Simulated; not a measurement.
# Dy2Ru2As2O2, PBE: a self-consistent calculation at fixed positions

Program: an electronic-structure code (development build), plane waves with its own PAW datasets. The cell is disordered. It was generated, and needn't be a real material.

## Input

Lengths are in Å, energies in eV and positions fractional. Keys for the starting density, mixing and convergence are left out.

```yaml
crystal:
  lattice:
    - [5.167112, 0.781897, -0.472446]
    - [-0.432759, 4.495318, 1.108596]
    - [0.210258, -0.345543, 5.522088]
  atoms:
    - { symbol: Dy, position: [0.556521, 0.710552, 0.193508] }
    - { symbol: Dy, position: [0.225457, 0.26415, 0.903463] }
    - { symbol: Ru, position: [0.951243, 0.246585, 0.342002] }
    - { symbol: Ru, position: [0.773747, 0.975873, 0.744296] }
    - { symbol: As, position: [0.644824, 0.493546, 0.68389] }
    - { symbol: As, position: [0.049922, 0.729124, 0.101779] }
    - { symbol: O, position: [0.273882, 0.789583, 0.772006] }
    - { symbol: O, position: [0.31031, 0.397188, 0.476042] }
kpoints:
  mp_grid: { grid: [4, 4, 4], shift: [0.5, 0.5, 0.0] }
magnetization:
  spin_polarized: false
scf:
  occupations: { method: fermi_dirac }
  lower_state_search: "off"
hamiltonian:
  pseudopotentials: { kind: paw }
  xc: pbe
basis:
  ecutwfc: 420
```

## Result

- Free energy: -43806.3968 eV per cell, -5475.7996 eV per atom (its zero depends on the PAW datasets)
- Energy extrapolated to zero smearing: -43805.6773 eV per cell
- Valence electrons: 114
- k-points at the start of the run: 32
- Spin: not polarised

Electrons near each atom are the smooth valence density's integral over a sphere (radii in Å: Dy 1.40, Ru 1.40, As 1.40, O 0.95). The spheres may overlap, only waves up to 11 Å⁻¹ are summed, and the values aren't ionic charges.

| Atom | Electrons |
|---|---|
| Dy 1 | 18.15 |
| Dy 2 | 18.13 |
| Ru 3 | 15.02 |
| Ru 4 | 15.24 |
| As 5 | 14.32 |
| As 6 | 14.48 |
| O 7 | 5.50 |
| O 8 | 5.57 |

Long-wave Fourier components of the smooth valence density, as its integral over the cell times exp(-iG·r), in electrons:

| h k l | d, Å | Re | Im |
|---|---|---|---|
| 0 0 1 | 5.440 | 12.4 | 4.73 |
| 1 0 0 | 5.232 | 3.23 | 2.34 |
| 0 1 0 | 4.575 | -9.36 | 2.54 |
| 1 0 -1 | 3.906 | 6.04 | -8.29 |
| 0 1 1 | 3.852 | 17.0 | 18.4 |
| 1 0 1 | 3.649 | 2.81 | -21.2 |
| 1 1 0 | 3.519 | 0.34 | -9.12 |
| 1 -1 0 | 3.374 | 22.1 | 18.4 |
| 0 1 -1 | 3.232 | -6.93 | 5.59 |
| 1 -1 -1 | 3.121 | -5.59 | -14.3 |
| 1 1 1 | 3.083 | -26.1 | 6.66 |
| 1 1 -1 | 2.841 | 1.27 | 5.30 |
| 0 0 2 | 2.720 | -20.6 | -2.81 |
| 1 -1 1 | 2.667 | 12.1 | 2.79 |

This state isn't known to be the ground state.
